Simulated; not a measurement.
# Cd6P2Cl6, r2SCAN: a self-consistent calculation at fixed positions

Program: an electronic-structure code (development build), plane waves with its own PAW datasets. The cell is a slab in vacuum. It was generated, and needn't be a real material.

## Input

Lengths are in Å, energies in eV and positions fractional. Keys for the starting density, mixing and convergence are left out.

```yaml
crystal:
  lattice:
    - [7.947843, 0.0, 0.0]
    - [-0.026791, 6.922865, 0.0]
    - [0.0, 0.0, 17.417858]
  atoms:
    - { symbol: Cd, position: [0.36501, 0.473361, 0.292319] }
    - { symbol: Cd, position: [0.627437, 0.993517, 0.089608] }
    - { symbol: Cd, position: [0.880429, 0.958885, 0.287213] }
    - { symbol: Cd, position: [0.134446, 0.00643, 0.084356] }
    - { symbol: Cd, position: [0.393228, 0.479899, 0.042607] }
    - { symbol: Cd, position: [0.860026, 0.479445, 0.152447] }
    - { symbol: P, position: [0.404707, 0.885371, 0.015388] }
    - { symbol: P, position: [0.884753, 0.141593, 0.159439] }
    - { symbol: Cl, position: [0.640112, 0.303611, 0.350194] }
    - { symbol: Cl, position: [0.355723, 0.322548, 0.169875] }
    - { symbol: Cl, position: [0.121112, 0.278792, 0.353576] }
    - { symbol: Cl, position: [0.146888, 0.64586, 0.238567] }
    - { symbol: Cl, position: [0.892533, 0.659173, 0.043688] }
    - { symbol: Cl, position: [0.627478, 0.67098, 0.225099] }
kpoints:
  mp_grid: { grid: [3, 3, 1], shift: [0.0, 0.0, 0.0] }
magnetization:
  spin_polarized: false
scf:
  occupations: { method: fermi_dirac, width: 0.1235 }
  lower_state_search: "off"
hamiltonian:
  pseudopotentials: { kind: paw }
  xc: r2scan
basis:
  ecutwfc: 500
```

## Result

- Free energy: -57635.2401 eV per cell, -4116.8029 eV per atom (its zero depends on the PAW datasets)
- Energy extrapolated to zero smearing: -57635.2009 eV per cell
- Valence electrons: 172
- k-points at the start of the run: 5
- Spin: not polarised

Electrons near each atom are the smooth valence density's integral over a sphere (radii in Å: Cd 1.40, P 1.39, Cl 1.28). The spheres may overlap, only waves up to 11 Å⁻¹ are summed, and the values aren't ionic charges.

| Atom | Electrons |
|---|---|
| Cd 1 | 18.72 |
| Cd 2 | 18.77 |
| Cd 3 | 18.39 |
| Cd 4 | 18.62 |
| Cd 5 | 18.50 |
| Cd 6 | 18.83 |
| P 7 | 4.33 |
| P 8 | 4.54 |
| Cl 9 | 6.14 |
| Cl 10 | 6.29 |
| Cl 11 | 6.17 |
| Cl 12 | 6.27 |
| Cl 13 | 6.27 |
| Cl 14 | 6.20 |

Long-wave Fourier components of the smooth valence density, as the integral over the cell of the density times exp(-iG·r), in electrons:

| h k l | d, Å | Re | Im |
|---|---|---|---|
| 0 0 1 | 17.418 | 64.8 | -117 |
| 0 0 2 | 8.709 | -17.6 | -46.9 |
| 1 0 0 | 7.948 | -1.35 | 0.36 |
| 1 0 1 | 7.231 | -0.71 | -8.71 |
| 1 0 -1 | 7.231 | -13.3 | 4.44 |
| 0 1 0 | 6.923 | -10.2 | -5.65 |
| 0 1 1 | 6.433 | -1.11 | 18.8 |
| 0 1 -1 | 6.433 | 11.6 | -2.51 |
| 1 0 2 | 5.871 | -6.16 | -14.5 |
| 1 0 -2 | 5.871 | -23.4 | -8.69 |
| 0 0 3 | 5.806 | 21.6 | -25.4 |
| 0 1 2 | 5.419 | 19.5 | -5.51 |
| 0 1 -2 | 5.419 | 8.74 | 9.45 |
| 1 -1 0 | 5.230 | 32.7 | 15.1 |

This state isn't known to be the ground state.
